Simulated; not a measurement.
# CoBr2, PBE: a self-consistent calculation at fixed positions

Program: an electronic-structure code (development build), plane waves with its own PAW datasets. The cell matches entry 9016149 of the Crystallography Open Database, at 0.983 times its volume per atom.

## Input

Lengths are in Å, energies in eV and positions fractional. Keys for the starting density, mixing and convergence are left out.

```yaml
crystal:
  lattice:
    - [1.853321, 3.210043, 0.0]
    - [-1.853321, 3.210043, 0.0]
    - [0.0, 0.0, 6.133656]
  atoms:
    - { symbol: Co, position: [0.0, 0.0, 0.0] }
    - { symbol: Br, position: [0.33333, 0.33334, 0.25] }
    - { symbol: Br, position: [0.66667, 0.66666, 0.75] }
kpoints:
  mp_grid: { grid: [6, 6, 3], shift: [0.0, 0.0, 0.5] }
magnetization:
  spin_polarized: false
scf:
  occupations: { method: fermi_dirac }
  lower_state_search: "off"
hamiltonian:
  pseudopotentials: { kind: paw }
  xc: pbe
basis:
  ecutwfc: 420
```

## Result

- Free energy: -10692.6639 eV per cell, -3564.2213 eV per atom (its zero depends on the PAW datasets)
- Energy extrapolated to zero smearing: -10692.5746 eV per cell
- Valence electrons: 31
- k-points at the start of the run: 17
- Spin: not polarised

Electrons near each atom are the smooth valence density's integral over a sphere (radii in Å: Co 1.39, Br 1.40). The spheres may overlap, only waves up to 11 Å⁻¹ are summed, and the values aren't ionic charges.

| Atom | Electrons |
|---|---|
| Co 1 | 16.19 |
| Br 2 | 6.01 |
| Br 3 | 6.01 |

Long-wave Fourier components of the smooth valence density, as its integral over the cell times exp(-iG·r), in electrons:

| h k l | d, Å | Re | Im |
|---|---|---|---|
| 0 0 1 | 6.134 | 15.6 | 0.00 |
| 1 0 0 | 3.210 | 9.77 | 0.00 |
| 0 1 0 | 3.210 | 9.77 | 0.00 |
| 1 1 0 | 3.210 | 9.77 | 0.00 |
| 0 0 2 | 3.067 | 6.82 | 0.00 |
| 0 1 1 | 2.844 | 7.79 | 0.00 |
| 0 1 -1 | 2.844 | 16.5 | 0.00 |
| 1 0 1 | 2.844 | 7.79 | 0.00 |
| 1 0 -1 | 2.844 | 16.5 | 0.00 |
| 1 1 1 | 2.844 | 16.5 | 0.00 |
| 1 1 -1 | 2.844 | 7.79 | 0.00 |
| 0 1 2 | 2.217 | 11.6 | 0.00 |
| 0 1 -2 | 2.217 | 11.6 | 0.00 |
| 1 0 2 | 2.217 | 11.6 | 0.00 |

This state isn't known to be the ground state.
